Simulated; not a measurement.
# B2Br6Rb2, RPBE: a self-consistent calculation at fixed positions

Program: an electronic-structure code (development build), plane waves with its own PAW datasets. The cell is a known structure type with other elements put in, at an estimated volume. It was generated, and needn't be a real material.

## Input

Lengths are in Å, energies in eV and positions fractional. Keys for the starting density, mixing and convergence are left out.

```yaml
crystal:
  lattice:
    - [8.185916, 0.0, 0.0]
    - [0.0, 7.112974, 0.0]
    - [-1.672179, 0.0, 5.70363]
  atoms:
    - { symbol: B, position: [0.1205, 0.25, 0.0738] }
    - { symbol: B, position: [0.8795, 0.75, 0.9262] }
    - { symbol: Br, position: [0.1256, 0.25, 0.6761] }
    - { symbol: Br, position: [0.8744, 0.75, 0.3239] }
    - { symbol: Br, position: [0.3233, 0.0062, 0.1878] }
    - { symbol: Br, position: [0.6767, 0.5062, 0.8122] }
    - { symbol: Br, position: [0.6767, 0.9938, 0.8122] }
    - { symbol: Br, position: [0.3233, 0.4938, 0.1878] }
    - { symbol: Rb, position: [0.7057, 0.25, 0.3257] }
    - { symbol: Rb, position: [0.2943, 0.75, 0.6743] }
kpoints:
  mp_grid: { grid: [3, 3, 3], shift: [0.5, 0.5, 0.0] }
magnetization:
  spin_polarized: false
scf:
  occupations: { method: fermi_dirac }
  lower_state_search: "off"
hamiltonian:
  pseudopotentials: { kind: paw }
  xc: rpbe
basis:
  ecutwfc: 420
```

## Result

- Free energy: -23602.0223 eV per cell, -2360.2022 eV per atom (its zero depends on the PAW datasets)
- Energy extrapolated to zero smearing: -23601.9126 eV per cell
- Valence electrons: 66
- k-points at the start of the run: 10
- Spin: not polarised

Electrons near each atom are the smooth valence density's integral over a sphere (radii in Å: B 1.15, Br 1.40, Rb 1.40). The spheres may overlap, only waves up to 11 Å⁻¹ are summed, and the values aren't ionic charges.

| Atom | Electrons |
|---|---|
| B 1 | 2.05 |
| B 2 | 2.05 |
| Br 3 | 6.01 |
| Br 4 | 6.01 |
| Br 5 | 6.03 |
| Br 6 | 6.03 |
| Br 7 | 6.03 |
| Br 8 | 6.03 |
| Rb 9 | 7.46 |
| Rb 10 | 7.46 |

Long-wave Fourier components of the smooth valence density, as its integral over the cell times exp(-iG·r), in electrons:

| h k l | d, Å | Re | Im |
|---|---|---|---|
| 1 0 0 | 7.855 | -2.76 | 0.00 |
| 0 0 1 | 5.704 | 1.13 | 0.00 |
| 1 0 -1 | 5.393 | -1.72 | 0.00 |
| 1 1 0 | 5.273 | 1.65 | 0.00 |
| 1 -1 0 | 5.273 | -1.65 | 0.00 |
| 0 1 1 | 4.450 | -4.64 | 0.00 |
| 0 1 -1 | 4.450 | 4.64 | 0.00 |
| 1 1 -1 | 4.297 | -12.6 | 0.00 |
| 1 -1 -1 | 4.297 | 12.6 | 0.00 |
| 1 0 1 | 4.099 | -2.34 | 0.00 |
| 2 0 0 | 3.928 | -19.4 | 0.00 |
| 2 0 -1 | 3.768 | -11.9 | 0.00 |
| 0 2 0 | 3.557 | -5.48 | 0.00 |
| 1 1 1 | 3.552 | 2.52 | 0.00 |

This state isn't known to be the ground state.
